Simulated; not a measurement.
# LaPb3, r2SCAN: a self-consistent calculation at fixed positions

Program: an electronic-structure code (development build), plane waves with its own PAW datasets. The cell is a known structure type with other elements put in, at an estimated volume. It was generated, and needn't be a real material.

## Input

Lengths are in Å, energies in eV and positions fractional. Keys for the starting density, mixing and convergence are left out.

```yaml
crystal:
  lattice:
    - [4.911468, 0.0, 0.0]
    - [0.0, 4.911468, 0.0]
    - [0.0, 0.0, 4.911468]
  atoms:
    - { symbol: La, position: [0.0, 0.0, 0.0] }
    - { symbol: Pb, position: [0.0, 0.5, 0.5] }
    - { symbol: Pb, position: [0.5, 0.0, 0.5] }
    - { symbol: Pb, position: [0.5, 0.5, 0.0] }
kpoints:
  mp_grid: { grid: [4, 4, 4], shift: [0.5, 0.5, 0.5] }
magnetization:
  spin_polarized: false
scf:
  occupations: { method: methfessel_paxton, width: 0.1796 }
  lower_state_search: "off"
hamiltonian:
  pseudopotentials: { kind: paw }
  xc: r2scan
basis:
  ecutwfc: 500
```

## Result

- Free energy: -42029.5131 eV per cell, -10507.3783 eV per atom (its zero depends on the PAW datasets)
- Energy extrapolated to zero smearing: -42029.5159 eV per cell
- Valence electrons: 53
- k-points at the start of the run: 4
- Spin: not polarised

Electrons near each atom are the smooth valence density's integral over a sphere (radii in Å: La 1.40, Pb 1.40). The spheres may overlap, only waves up to 11 Å⁻¹ are summed, and the values aren't ionic charges.

| Atom | Electrons |
|---|---|
| La 1 | 8.19 |
| Pb 2 | 12.07 |
| Pb 3 | 12.07 |
| Pb 4 | 12.07 |

Long-wave Fourier components of the smooth valence density, as its integral over the cell times exp(-iG·r), in electrons:

| h k l | d, Å | Re | Im |
|---|---|---|---|
| 0 0 1 | 4.912 | -3.63 | 0.00 |
| 0 1 0 | 4.912 | -3.63 | 0.00 |
| 1 0 0 | 4.912 | -3.63 | 0.00 |
| 0 1 1 | 3.473 | -3.75 | 0.00 |
| 0 1 -1 | 3.473 | -3.75 | 0.00 |
| 1 0 1 | 3.473 | -3.75 | 0.00 |
| 1 0 -1 | 3.473 | -3.75 | 0.00 |
| 1 1 0 | 3.473 | -3.75 | 0.00 |
| 1 -1 0 | 3.473 | -3.75 | 0.00 |
| 1 1 1 | 2.836 | 24.6 | 0.00 |
| 1 1 -1 | 2.836 | 24.6 | 0.00 |
| 1 -1 1 | 2.836 | 24.6 | 0.00 |
| 1 -1 -1 | 2.836 | 24.6 | 0.00 |
| 0 0 2 | 2.456 | 20.2 | 0.00 |

This state isn't known to be the ground state.
